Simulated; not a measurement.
# Na8Sb8, a composed functional: a self-consistent calculation at fixed positions

Program: an electronic-structure code (development build), plane waves with its own PAW datasets. The cell matches entry 9008950 of the Crystallography Open Database, at 0.961 times its volume per atom.

## Input

Lengths are in Å, energies in eV and positions fractional. Keys for the starting density, mixing and convergence are left out.

```yaml
crystal:
  lattice:
    - [6.70998836, 0.0, 0.0]
    - [0.0, 6.25607738, 0.0]
    - [-5.70539455, 0.0, 10.91342109]
  atoms:
    - { symbol: Na, position: [0.2108, 0.3892, 0.3251] }
    - { symbol: Na, position: [0.7892, 0.8892, 0.1749] }
    - { symbol: Na, position: [0.7892, 0.6108, 0.6749] }
    - { symbol: Na, position: [0.2108, 0.1108, 0.8251] }
    - { symbol: Na, position: [0.2179, 0.6725, 0.0409] }
    - { symbol: Na, position: [0.7821, 0.1725, 0.4591] }
    - { symbol: Na, position: [0.7821, 0.3275, 0.9591] }
    - { symbol: Na, position: [0.2179, 0.8275, 0.5409] }
    - { symbol: Sb, position: [0.3076, 0.8994, 0.2954] }
    - { symbol: Sb, position: [0.6924, 0.3994, 0.2046] }
    - { symbol: Sb, position: [0.6924, 0.1006, 0.7046] }
    - { symbol: Sb, position: [0.3076, 0.6006, 0.7954] }
    - { symbol: Sb, position: [0.2932, 0.1599, 0.1051] }
    - { symbol: Sb, position: [0.7068, 0.6599, 0.3949] }
    - { symbol: Sb, position: [0.7068, 0.8401, 0.8949] }
    - { symbol: Sb, position: [0.2932, 0.3401, 0.6051] }
kpoints:
  mp_grid: { grid: [3, 3, 2], shift: [0.5, 0.5, 0.5] }
magnetization:
  spin_polarized: false
scf:
  occupations: { method: fermi_dirac, width: 0.0437 }
  lower_state_search: "off"
hamiltonian:
  pseudopotentials: { kind: paw }
  xc: { exchange: slater, correlation: pbe }
basis:
  ecutwfc: 420
```

## Result

- Free energy: -61866.6290 eV per cell, -3866.6643 eV per atom (its zero depends on the PAW datasets)
- Energy extrapolated to zero smearing: -61866.6290 eV per cell
- Valence electrons: 192
- k-points at the start of the run: 6
- Spin: not polarised

Electrons near each atom are the smooth valence density's integral over a sphere (radii in Å: Na 1.40, Sb 1.40). The spheres may overlap, only waves up to 11 Å⁻¹ are summed, and the values aren't ionic charges.

| Atom | Electrons |
|---|---|
| Na 1 | 8.27 |
| Na 2 | 8.27 |
| Na 3 | 8.27 |
| Na 4 | 8.27 |
| Na 5 | 8.27 |
| Na 6 | 8.27 |
| Na 7 | 8.27 |
| Na 8 | 8.27 |
| Sb 9 | 13.12 |
| Sb 10 | 13.12 |
| Sb 11 | 13.12 |
| Sb 12 | 13.12 |
| Sb 13 | 13.11 |
| Sb 14 | 13.11 |
| Sb 15 | 13.11 |
| Sb 16 | 13.11 |

Long-wave Fourier components of the smooth valence density, as its integral over the cell times exp(-iG·r), in electrons:

| h k l | d, Å | Re | Im |
|---|---|---|---|
| 1 0 0 | 5.946 | -17.6 | 0.00 |
| 1 0 -2 | 5.479 | 24.3 | 0.00 |
| 0 0 2 | 5.457 | -20.7 | 0.00 |
| 0 1 1 | 5.428 | 6.47 | 0.00 |
| 0 1 -1 | 5.428 | 6.47 | 0.00 |
| 1 1 -1 | 4.567 | 22.9 | 0.00 |
| 1 -1 -1 | 4.567 | 22.9 | 0.00 |
| 1 1 0 | 4.310 | -4.46 | 0.00 |
| 1 -1 0 | 4.310 | 4.46 | 0.00 |
| 1 1 -2 | 4.122 | -17.2 | 0.00 |
| 1 -1 -2 | 4.122 | 17.2 | 0.00 |
| 0 1 2 | 4.112 | -21.7 | 0.00 |
| 0 1 -2 | 4.112 | 21.7 | 0.00 |
| 1 1 1 | 3.615 | -21.7 | 0.00 |

This state isn't known to be the ground state.
